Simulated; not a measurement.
# Cu2Co4Se8, r2SCAN: a self-consistent calculation at fixed positions

Program: an electronic-structure code (development build), plane waves with its own PAW datasets. The cell is a known structure type with other elements put in, at an estimated volume. It was generated, and needn't be a real material.

## Input

Lengths are in Å, energies in eV and positions fractional. Keys for the starting density, mixing and convergence are left out.

```yaml
crystal:
  lattice:
    - [0.0, 4.974705, 4.974705]
    - [4.974705, 0.0, 4.974705]
    - [4.974705, 4.974705, 0.0]
  atoms:
    - { symbol: Cu, position: [0.125, 0.125, 0.125] }
    - { symbol: Cu, position: [0.875, 0.875, 0.875] }
    - { symbol: Co, position: [0.5, 0.5, 0.5] }
    - { symbol: Co, position: [0.0, 0.5, 0.5] }
    - { symbol: Co, position: [0.5, 0.5, 0.0] }
    - { symbol: Co, position: [0.5, 0.0, 0.5] }
    - { symbol: Se, position: [0.258, 0.258, 0.258] }
    - { symbol: Se, position: [0.274, 0.742, 0.742] }
    - { symbol: Se, position: [0.258, 0.258, 0.726] }
    - { symbol: Se, position: [0.742, 0.274, 0.742] }
    - { symbol: Se, position: [0.726, 0.258, 0.258] }
    - { symbol: Se, position: [0.742, 0.742, 0.742] }
    - { symbol: Se, position: [0.258, 0.726, 0.258] }
    - { symbol: Se, position: [0.742, 0.742, 0.274] }
kpoints:
  mp_grid: { grid: [3, 3, 3], shift: [0.0, 0.0, 0.0] }
magnetization:
  spin_polarized: false
scf:
  occupations: { method: fermi_dirac }
  lower_state_search: "off"
hamiltonian:
  pseudopotentials: { kind: paw }
  xc: r2scan
basis:
  ecutwfc: 500
```

## Result

- Free energy: -77618.5588 eV per cell, -5544.1828 eV per atom (its zero depends on the PAW datasets)
- Energy extrapolated to zero smearing: -77618.4644 eV per cell
- Valence electrons: 234
- k-points at the start of the run: 4
- Spin: not polarised

Electrons near each atom are the smooth valence density's integral over a sphere (radii in Å: Cu 1.40, Co 1.39, Se 1.40). The spheres may overlap, only waves up to 11 Å⁻¹ are summed, and the values aren't ionic charges.

| Atom | Electrons |
|---|---|
| Cu 1 | 19.02 |
| Cu 2 | 19.02 |
| Co 3 | 16.93 |
| Co 4 | 16.93 |
| Co 5 | 16.93 |
| Co 6 | 16.93 |
| Se 7 | 15.18 |
| Se 8 | 15.18 |
| Se 9 | 15.18 |
| Se 10 | 15.18 |
| Se 11 | 15.18 |
| Se 12 | 15.18 |
| Se 13 | 15.18 |
| Se 14 | 15.18 |

Long-wave Fourier components of the smooth valence density, as its integral over the cell times exp(-iG·r), in electrons:

| h k l | d, Å | Re | Im |
|---|---|---|---|
| 0 0 1 | 5.744 | -14.8 | 0.00 |
| 0 1 0 | 5.744 | -14.8 | 0.00 |
| 1 0 0 | 5.744 | -14.8 | 0.00 |
| 1 1 1 | 5.744 | 14.8 | 0.00 |
| 0 1 -1 | 3.518 | 31.9 | 0.00 |
| 1 0 -1 | 3.518 | 31.9 | 0.00 |
| 1 1 2 | 3.518 | -31.9 | 0.00 |
| 1 -1 0 | 3.518 | 31.9 | 0.00 |
| 1 2 1 | 3.518 | -31.9 | 0.00 |
| 2 1 1 | 3.518 | -31.9 | 0.00 |
| 0 1 2 | 3.000 | -43.6 | 0.00 |
| 0 2 1 | 3.000 | -43.6 | 0.00 |
| 1 0 2 | 3.000 | -43.6 | 0.00 |
| 1 1 -1 | 3.000 | 43.6 | 0.00 |

This state isn't known to be the ground state.
